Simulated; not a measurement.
# Rh2Zn4, a composed functional: a self-consistent calculation at fixed positions

Program: an electronic-structure code (development build), plane waves with its own PAW datasets. The cell is a known structure type with other elements put in, at an estimated volume. It was generated, and needn't be a real material.

## Input

Lengths are in Å, energies in eV and positions fractional. Keys for the starting density, mixing and convergence are left out.

```yaml
crystal:
  lattice:
    - [0.0, 3.534243, 3.534243]
    - [3.534243, 0.0, 3.534243]
    - [3.534243, 3.534243, 0.0]
  atoms:
    - { symbol: Rh, position: [0.0, 0.0, 0.0] }
    - { symbol: Rh, position: [0.25, 0.25, 0.25] }
    - { symbol: Zn, position: [0.625, 0.625, 0.625] }
    - { symbol: Zn, position: [0.125, 0.625, 0.625] }
    - { symbol: Zn, position: [0.625, 0.625, 0.125] }
    - { symbol: Zn, position: [0.625, 0.125, 0.625] }
kpoints:
  mp_grid: { grid: [3, 3, 3], shift: [0, 0, 0] }
magnetization:
  spin_polarized: false
scf:
  occupations: { method: gaussian, width: 0.0143 }
hamiltonian:
  pseudopotentials: { kind: paw }
  xc:
    exchange: hjs_pbesol
    correlation: pbesol
    exx: { coeff: 0.16, omega: 0.249 }
basis:
  ecutwfc: 420
```

## Result

The hybrid ran on the mesh above. Its free energy and density were then corrected to a 5×5×5 mesh, by adding the change that a PBEsol run showed between the two meshes.

- Free energy: -25854.0996 eV per cell, -4309.0166 eV per atom (its zero depends on the PAW datasets)
- Valence electrons: 82
- k-points at the start of the run: 4
- Spin: not polarised

Electrons near each atom are the smooth valence density's integral over a sphere (radii in Å: Rh 1.40, Zn 1.40). The spheres may overlap, only waves up to 11 Å⁻¹ are summed, and the values aren't ionic charges.

| Atom | Electrons |
|---|---|
| Rh 1 | 15.85 |
| Rh 2 | 15.85 |
| Zn 3 | 11.53 |
| Zn 4 | 11.53 |
| Zn 5 | 11.53 |
| Zn 6 | 11.53 |

Long-wave Fourier components of the smooth valence density, as its integral over the cell times exp(-iG·r), in electrons:

| h k l | d, Å | Re | Im |
|---|---|---|---|
| 1 1 1 | 4.081 | -0.60 | -0.60 |
| 0 0 1 | 4.081 | -0.60 | 0.60 |
| 0 1 0 | 4.081 | -0.60 | 0.60 |
| 1 0 0 | 4.081 | -0.60 | 0.60 |
| 1 1 2 | 2.499 | 17.9 | 0.00 |
| 1 2 1 | 2.499 | 17.9 | 0.00 |
| 1 -1 0 | 2.499 | 17.9 | 0.00 |
| 2 1 1 | 2.499 | 17.9 | 0.00 |
| 0 1 -1 | 2.499 | 17.9 | 0.00 |
| 1 0 -1 | 2.499 | 17.9 | 0.00 |
| 0 1 2 | 2.131 | 16.8 | 16.8 |
| 0 2 1 | 2.131 | 16.8 | 16.8 |
| 1 0 2 | 2.131 | 16.8 | 16.8 |
| 1 2 2 | 2.131 | 16.8 | -16.8 |

This state isn't known to be the ground state.
